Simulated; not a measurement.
# Gd2Pd6B2, PBE: a self-consistent calculation at fixed positions

Program: an electronic-structure code (development build), plane waves with its own PAW datasets. The cell is disordered. It was generated, and needn't be a real material.

## Input

Lengths are in Å, energies in eV and positions fractional. Keys for the starting density, mixing and convergence are left out.

```yaml
crystal:
  lattice:
    - [5.621048, 0.746751, -0.647688]
    - [-0.968541, 5.223341, 0.619532]
    - [-0.212453, 0.050897, 4.777863]
  atoms:
    - { symbol: Gd, position: [0.736138, 0.777374, 0.4224] }
    - { symbol: Gd, position: [0.533766, 0.507321, 0.936082] }
    - { symbol: Pd, position: [0.18702, 0.427489, 0.513963] }
    - { symbol: Pd, position: [0.116603, 0.77599, 0.153604] }
    - { symbol: Pd, position: [0.735143, 0.142805, 0.74135] }
    - { symbol: Pd, position: [0.301931, 0.049121, 0.811927] }
    - { symbol: Pd, position: [0.043447, 0.278293, 0.078793] }
    - { symbol: Pd, position: [0.410788, 0.135534, 0.338077] }
    - { symbol: B, position: [0.801217, 0.343221, 0.355059] }
    - { symbol: B, position: [0.02953, 0.60231, 0.789797] }
kpoints:
  mp_grid: { grid: [3, 4, 4], shift: [0.0, 0.5, 0.0] }
magnetization:
  spin_polarized: false
scf:
  occupations: { method: cold, width: 0.0877 }
  lower_state_search: "off"
hamiltonian:
  pseudopotentials: { kind: paw }
  xc: pbe
basis:
  ecutwfc: 420
```

## Result

- Free energy: -60794.9870 eV per cell, -6079.4987 eV per atom (its zero depends on the PAW datasets)
- Energy extrapolated to zero smearing: -60794.9946 eV per cell
- Valence electrons: 150
- k-points at the start of the run: 24
- Spin: not polarised

Electrons near each atom are the smooth valence density's integral over a sphere (radii in Å: Gd 1.40, Pd 1.40, B 1.15). The spheres may overlap, only waves up to 11 Å⁻¹ are summed, and the values aren't ionic charges.

| Atom | Electrons |
|---|---|
| Gd 1 | 16.26 |
| Gd 2 | 16.23 |
| Pd 3 | 18.15 |
| Pd 4 | 17.80 |
| Pd 5 | 17.80 |
| Pd 6 | 17.85 |
| Pd 7 | 18.14 |
| Pd 8 | 17.99 |
| B 9 | 2.93 |
| B 10 | 3.02 |

Long-wave Fourier components of the smooth valence density, as its integral over the cell times exp(-iG·r), in electrons:

| h k l | d, Å | Re | Im |
|---|---|---|---|
| 1 0 0 | 5.632 | 0.17 | -16.9 |
| 0 1 0 | 5.295 | 5.13 | -20.6 |
| 0 0 1 | 4.687 | 3.47 | -2.70 |
| 1 -1 0 | 3.945 | 2.12 | -4.39 |
| 1 0 -1 | 3.899 | 15.6 | 5.04 |
| 1 1 0 | 3.776 | -17.3 | 5.38 |
| 0 1 1 | 3.752 | 12.0 | 1.60 |
| 1 0 1 | 3.365 | -2.84 | -18.5 |
| 1 -1 -1 | 3.364 | 6.48 | -5.60 |
| 0 1 -1 | 3.309 | -15.0 | -7.13 |
| 1 1 -1 | 2.955 | 26.4 | -33.4 |
| 1 1 1 | 2.926 | 32.8 | -7.74 |
| 2 0 0 | 2.816 | -12.6 | -15.4 |
| 1 -1 1 | 2.761 | -7.09 | -13.1 |

This state isn't known to be the ground state.
